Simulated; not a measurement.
# Be2K2F8Pb, PBE: a self-consistent calculation at fixed positions

Program: an electronic-structure code (development build), plane waves with its own PAW datasets. The cell is strained, with displaced atoms. It was generated, and needn't be a real material.

## Input

Lengths are in Å, energies in eV and positions fractional. Keys for the starting density, mixing and convergence are left out.

```yaml
crystal:
  lattice:
    - [5.608139, 0.000192, 0.045229]
    - [-2.803903, 4.839565, -0.005054]
    - [-2.747357, 1.638522, 6.999759]
  atoms:
    - { symbol: Be, position: [0.406777, 0.595888, 0.216999] }
    - { symbol: Be, position: [0.586541, 0.40954, 0.783408] }
    - { symbol: K, position: [0.205292, 0.786496, 0.626447] }
    - { symbol: K, position: [0.796831, 0.204479, 0.37245] }
    - { symbol: F, position: [0.341939, 0.680451, 0.99371] }
    - { symbol: F, position: [0.661273, 0.325243, 0.008525] }
    - { symbol: Pb, position: [0.010923, 0.007717, 0.997662] }
    - { symbol: F, position: [0.279536, 0.728991, 0.291201] }
    - { symbol: F, position: [0.272808, 0.258151, 0.294423] }
    - { symbol: F, position: [0.733837, 0.724001, 0.289659] }
    - { symbol: F, position: [0.727383, 0.272506, 0.712599] }
    - { symbol: F, position: [0.246271, 0.268075, 0.712807] }
    - { symbol: F, position: [0.723388, 0.730067, 0.694783] }
kpoints:
  mp_grid: { grid: [4, 4, 3], shift: [0.0, 0.0, 0.0] }
magnetization:
  spin_polarized: false
scf:
  occupations: { method: fermi_dirac }
  lower_state_search: "off"
hamiltonian:
  pseudopotentials: { kind: paw }
  xc: pbe
basis:
  ecutwfc: 420
```

## Result

- Free energy: -21650.5235 eV per cell, -1665.4249 eV per atom (its zero depends on the PAW datasets)
- Energy extrapolated to zero smearing: -21650.5235 eV per cell
- Valence electrons: 92
- k-points at the start of the run: 26
- Spin: not polarised

Electrons near each atom are the smooth valence density's integral over a sphere (radii in Å: Be 1.31, K 1.40, F 0.96, Pb 1.40). The spheres may overlap, only waves up to 11 Å⁻¹ are summed, and the values aren't ionic charges.

| Atom | Electrons |
|---|---|
| Be 1 | 5.29 |
| Be 2 | 5.00 |
| K 3 | 7.83 |
| K 4 | 7.83 |
| F 5 | 6.74 |
| F 6 | 6.74 |
| Pb 7 | 11.61 |
| F 8 | 6.74 |
| F 9 | 6.73 |
| F 10 | 6.75 |
| F 11 | 6.72 |
| F 12 | 6.73 |
| F 13 | 6.75 |

Long-wave Fourier components of the smooth valence density, as its integral over the cell times exp(-iG·r), in electrons:

| h k l | d, Å | Re | Im |
|---|---|---|---|
| 0 0 1 | 7.016 | 4.44 | -0.06 |
| 1 0 0 | 4.746 | 0.79 | -0.67 |
| 1 -1 -1 | 4.718 | -0.24 | -0.49 |
| 0 1 0 | 4.709 | 1.63 | -0.32 |
| 1 -1 0 | 4.424 | 5.91 | 0.54 |
| 0 1 1 | 4.409 | 6.61 | -1.37 |
| 1 0 -1 | 4.377 | 4.54 | -1.94 |
| 1 0 1 | 3.599 | -2.54 | 0.12 |
| 0 1 -1 | 3.549 | -1.68 | -0.73 |
| 1 -1 -2 | 3.549 | -0.82 | -0.41 |
| 0 0 2 | 3.508 | -11.7 | -0.15 |
| 1 -1 1 | 3.196 | 10.7 | -0.69 |
| 0 1 2 | 3.188 | 12.8 | 1.23 |
| 1 0 -2 | 3.152 | 8.64 | -0.20 |

This state isn't known to be the ground state.
